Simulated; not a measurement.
# O6Si4Ba6, PBE: a self-consistent calculation at fixed positions

Program: an electronic-structure code (development build), plane waves with its own PAW datasets. The cell is a known structure type with other elements put in, then strained and with its atoms displaced. It was generated, and needn't be a real material.

## Input

Lengths are in Å, energies in eV and positions fractional. Keys for the starting density, mixing and convergence are left out.

```yaml
crystal:
  lattice:
    - [2.787025, 4.852727, -0.138651]
    - [-2.972373, 4.959738, 0.021089]
    - [-0.392123, -0.166614, 13.70401]
  atoms:
    - { symbol: O, position: [0.540677, 0.506632, 0.25637] }
    - { symbol: O, position: [0.465506, 0.048818, 0.758343] }
    - { symbol: O, position: [0.968055, 0.518187, 0.25954] }
    - { symbol: O, position: [0.480292, 0.473035, 0.754282] }
    - { symbol: O, position: [0.538459, 0.944511, 0.249744] }
    - { symbol: O, position: [0.030691, 0.485016, 0.745425] }
    - { symbol: Si, position: [0.318028, 0.346217, 0.748197] }
    - { symbol: Si, position: [0.68489, 0.653523, 0.247765] }
    - { symbol: Ba, position: [0.346305, 0.316806, 0.090938] }
    - { symbol: Ba, position: [0.682273, 0.670456, 0.59743] }
    - { symbol: Ba, position: [0.330473, 0.331439, 0.399753] }
    - { symbol: Ba, position: [0.665536, 0.673484, 0.902928] }
    - { symbol: Ba, position: [0.005585, 0.99279, 0.240144] }
    - { symbol: Ba, position: [0.002738, 0.001782, 0.746015] }
    - { symbol: Si, position: [0.016101, 0.98143, 0.998013] }
    - { symbol: Si, position: [0.994839, 0.001776, 0.494079] }
kpoints:
  mp_grid: { grid: [4, 4, 2], shift: [0.5, 0.0, 0.5] }
magnetization:
  spin_polarized: false
scf:
  occupations: { method: fermi_dirac }
  lower_state_search: "off"
hamiltonian:
  pseudopotentials: { kind: paw }
  xc: pbe
basis:
  ecutwfc: 420
```

## Result

- Free energy: -41654.4979 eV per cell, -2603.4061 eV per atom (its zero depends on the PAW datasets)
- Energy extrapolated to zero smearing: -41654.4398 eV per cell
- Valence electrons: 112
- k-points at the start of the run: 16
- Spin: not polarised

Electrons near each atom are the smooth valence density's integral over a sphere (radii in Å: O 0.95, Si 1.40, Ba 1.40). The spheres may overlap, only waves up to 11 Å⁻¹ are summed, and the values aren't ionic charges.

| Atom | Electrons |
|---|---|
| O 1 | 5.95 |
| O 2 | 5.90 |
| O 3 | 6.03 |
| O 4 | 5.97 |
| O 5 | 5.92 |
| O 6 | 6.01 |
| Si 7 | 9.18 |
| Si 8 | 9.39 |
| Ba 9 | 7.35 |
| Ba 10 | 7.37 |
| Ba 11 | 7.38 |
| Ba 12 | 7.37 |
| Ba 13 | 7.40 |
| Ba 14 | 7.40 |
| Si 15 | 3.04 |
| Si 16 | 3.01 |

Long-wave Fourier components of the smooth valence density, as its integral over the cell times exp(-iG·r), in electrons:

| h k l | d, Å | Re | Im |
|---|---|---|---|
| 0 0 1 | 13.684 | 0.38 | 0.08 |
| 0 0 2 | 6.842 | -38.0 | 0.85 |
| 0 1 0 | 5.045 | -7.33 | 0.04 |
| 1 1 0 | 4.902 | -9.19 | 0.33 |
| 1 0 0 | 4.878 | -6.79 | 0.86 |
| 0 1 1 | 4.791 | -1.23 | -0.11 |
| 1 0 -1 | 4.687 | 0.02 | -0.74 |
| 0 1 -1 | 4.678 | 4.04 | 0.10 |
| 1 1 -1 | 4.653 | -2.24 | 0.33 |
| 1 1 1 | 4.578 | 3.41 | -0.38 |
| 0 0 3 | 4.561 | 1.18 | -0.30 |
| 1 0 1 | 4.509 | -2.80 | -0.39 |
| 0 1 2 | 4.134 | 3.50 | -1.44 |
| 1 0 -2 | 4.092 | 1.25 | 0.95 |

This state isn't known to be the ground state.
